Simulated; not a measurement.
# CoAsSc3, a composed functional: a self-consistent calculation at fixed positions

Program: an electronic-structure code (development build), plane waves with its own PAW datasets. The cell is a known structure type with other elements put in, at an estimated volume. It was generated, and needn't be a real material.

## Input

Lengths are in Å, energies in eV and positions fractional. Keys for the starting density, mixing and convergence are left out.

```yaml
crystal:
  lattice:
    - [4.410345, 0.0, 0.0]
    - [0.0, 4.410345, 0.0]
    - [0.0, 0.0, 4.410345]
  atoms:
    - { symbol: Co, position: [0.0, 0.0, 0.0] }
    - { symbol: As, position: [0.5, 0.5, 0.5] }
    - { symbol: Sc, position: [0.5, 0.5, 0.0] }
    - { symbol: Sc, position: [0.0, 0.5, 0.5] }
    - { symbol: Sc, position: [0.5, 0.0, 0.5] }
kpoints:
  mp_grid: { grid: [3, 3, 3], shift: [0, 0, 0] }
magnetization:
  spin_polarized: false
scf:
  occupations: { method: fermi_dirac }
hamiltonian:
  pseudopotentials: { kind: paw }
  xc:
    exchange: pbe
    correlation: pbe
    exx: { coeff: 0.487, omega: 0.207 }
basis:
  ecutwfc: 420
```

## Result

The hybrid ran on the mesh above. Its free energy and density were then corrected to a 4×4×4 mesh, by adding the change that a PBE run showed between the two meshes.

- Free energy: -16383.5824 eV per cell, -3276.7165 eV per atom (its zero depends on the PAW datasets)
- Valence electrons: 65
- k-points at the start of the run: 4
- Spin: not polarised

Electrons near each atom are the smooth valence density's integral over a sphere (radii in Å: Co 1.39, As 1.40, Sc 1.40). The spheres may overlap, only waves up to 11 Å⁻¹ are summed, and the values aren't ionic charges.

| Atom | Electrons |
|---|---|
| Co 1 | 16.16 |
| As 2 | 15.81 |
| Sc 3 | 10.14 |
| Sc 4 | 10.14 |
| Sc 5 | 10.14 |

Long-wave Fourier components of the smooth valence density, as its integral over the cell times exp(-iG·r), in electrons:

| h k l | d, Å | Re | Im |
|---|---|---|---|
| 0 0 1 | 4.410 | -5.91 | 0.00 |
| 0 1 0 | 4.410 | -5.91 | 0.00 |
| 1 0 0 | 4.410 | -5.91 | 0.00 |
| 0 1 1 | 3.119 | 16.8 | 0.00 |
| 0 1 -1 | 3.119 | 16.8 | 0.00 |
| 1 0 1 | 3.119 | 16.8 | 0.00 |
| 1 0 -1 | 3.119 | 16.8 | 0.00 |
| 1 1 0 | 3.119 | 16.8 | 0.00 |
| 1 -1 0 | 3.119 | 16.8 | 0.00 |
| 1 1 1 | 2.546 | 18.4 | 0.00 |
| 1 1 -1 | 2.546 | 18.4 | 0.00 |
| 1 -1 1 | 2.546 | 18.4 | 0.00 |
| 1 -1 -1 | 2.546 | 18.4 | 0.00 |
| 0 0 2 | 2.205 | 32.1 | 0.00 |

This state isn't known to be the ground state.
